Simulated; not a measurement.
# Mn3Ru3As3Te4CdAl2, a composed functional: a self-consistent calculation at fixed positions

Program: an electronic-structure code (development build), plane waves with its own PAW datasets. The cell is a stack of two films. It was generated, and needn't be a real material.

## Input

Lengths are in Å, energies in eV and positions fractional. Keys for the starting density, mixing and convergence are left out.

```yaml
crystal:
  lattice:
    - [6.236356, 0.193058, -0.05568]
    - [-2.92634, 5.957723, 0.006536]
    - [-0.087719, -0.033775, 9.93817]
  atoms:
    - { symbol: Mn, position: [0.958237, 0.260774, 0.099672] }
    - { symbol: Mn, position: [0.79105, 0.622154, 0.092679] }
    - { symbol: Mn, position: [0.384589, 0.835651, 0.097272] }
    - { symbol: Ru, position: [0.651754, 0.249122, 0.253379] }
    - { symbol: Ru, position: [0.109945, 0.947269, 0.261804] }
    - { symbol: Ru, position: [0.377261, 0.4866, 0.272445] }
    - { symbol: As, position: [0.359024, 0.244228, 0.0736] }
    - { symbol: As, position: [0.720445, 0.920157, 0.264632] }
    - { symbol: As, position: [0.027692, 0.540923, 0.25224] }
    - { symbol: Te, position: [0.071609, 0.169649, 0.585788] }
    - { symbol: Te, position: [0.39004, 0.768869, 0.715687] }
    - { symbol: Te, position: [0.64721, 0.360477, 0.867089] }
    - { symbol: Te, position: [0.747181, 0.533894, 0.414368] }
    - { symbol: Cd, position: [0.085841, 0.667126, 0.938229] }
    - { symbol: Al, position: [0.773012, 0.088148, 0.769096] }
    - { symbol: Al, position: [0.464776, 0.473942, 0.64311] }
kpoints:
  mp_grid: { grid: [3, 3, 2], shift: [0.5, 0.0, 0.5] }
magnetization:
  spin_polarized: false
scf:
  occupations: { method: fermi_dirac }
  lower_state_search: "off"
hamiltonian:
  pseudopotentials: { kind: paw }
  xc: { exchange: pbe, correlation: pbe }
basis:
  ecutwfc: 420
```

## Result

- Free energy: -81139.5684 eV per cell, -5071.2230 eV per atom (its zero depends on the PAW datasets)
- Energy extrapolated to zero smearing: -81139.1834 eV per cell
- Valence electrons: 228
- k-points at the start of the run: 9
- Spin: not polarised

Electrons near each atom are the smooth valence density's integral over a sphere (radii in Å: Mn 1.40, Ru 1.40, As 1.40, Te 1.40, Cd 1.40, Al 1.40). The spheres may overlap, only waves up to 11 Å⁻¹ are summed, and the values aren't ionic charges.

| Atom | Electrons |
|---|---|
| Mn 1 | 14.50 |
| Mn 2 | 14.60 |
| Mn 3 | 14.39 |
| Ru 4 | 15.62 |
| Ru 5 | 15.03 |
| Ru 6 | 15.17 |
| As 7 | 14.18 |
| As 8 | 14.31 |
| As 9 | 14.91 |
| Te 10 | 14.19 |
| Te 11 | 14.34 |
| Te 12 | 14.31 |
| Te 13 | 14.46 |
| Cd 14 | 19.08 |
| Al 15 | 2.18 |
| Al 16 | 2.33 |

Long-wave Fourier components of the smooth valence density, as its integral over the cell times exp(-iG·r), in electrons:

| h k l | d, Å | Re | Im |
|---|---|---|---|
| 0 0 1 | 9.937 | 40.7 | -67.4 |
| 0 1 0 | 6.045 | -28.1 | 1.48 |
| 1 0 0 | 5.682 | 8.36 | 2.84 |
| 1 -1 0 | 5.400 | -16.0 | -18.8 |
| 0 1 -1 | 5.179 | -4.60 | 0.77 |
| 0 1 1 | 5.151 | -14.9 | 11.4 |
| 1 0 -1 | 4.973 | -14.7 | 0.80 |
| 0 0 2 | 4.968 | -33.3 | -19.7 |
| 1 0 1 | 4.893 | 15.2 | -15.4 |
| 1 -1 -1 | 4.769 | -19.6 | -10.6 |
| 1 -1 1 | 4.720 | -35.0 | -26.1 |
| 0 1 -2 | 3.850 | 2.01 | 17.7 |
| 0 1 2 | 3.827 | -20.0 | -29.9 |
| 1 0 -2 | 3.776 | 37.7 | -1.10 |

This state isn't known to be the ground state.
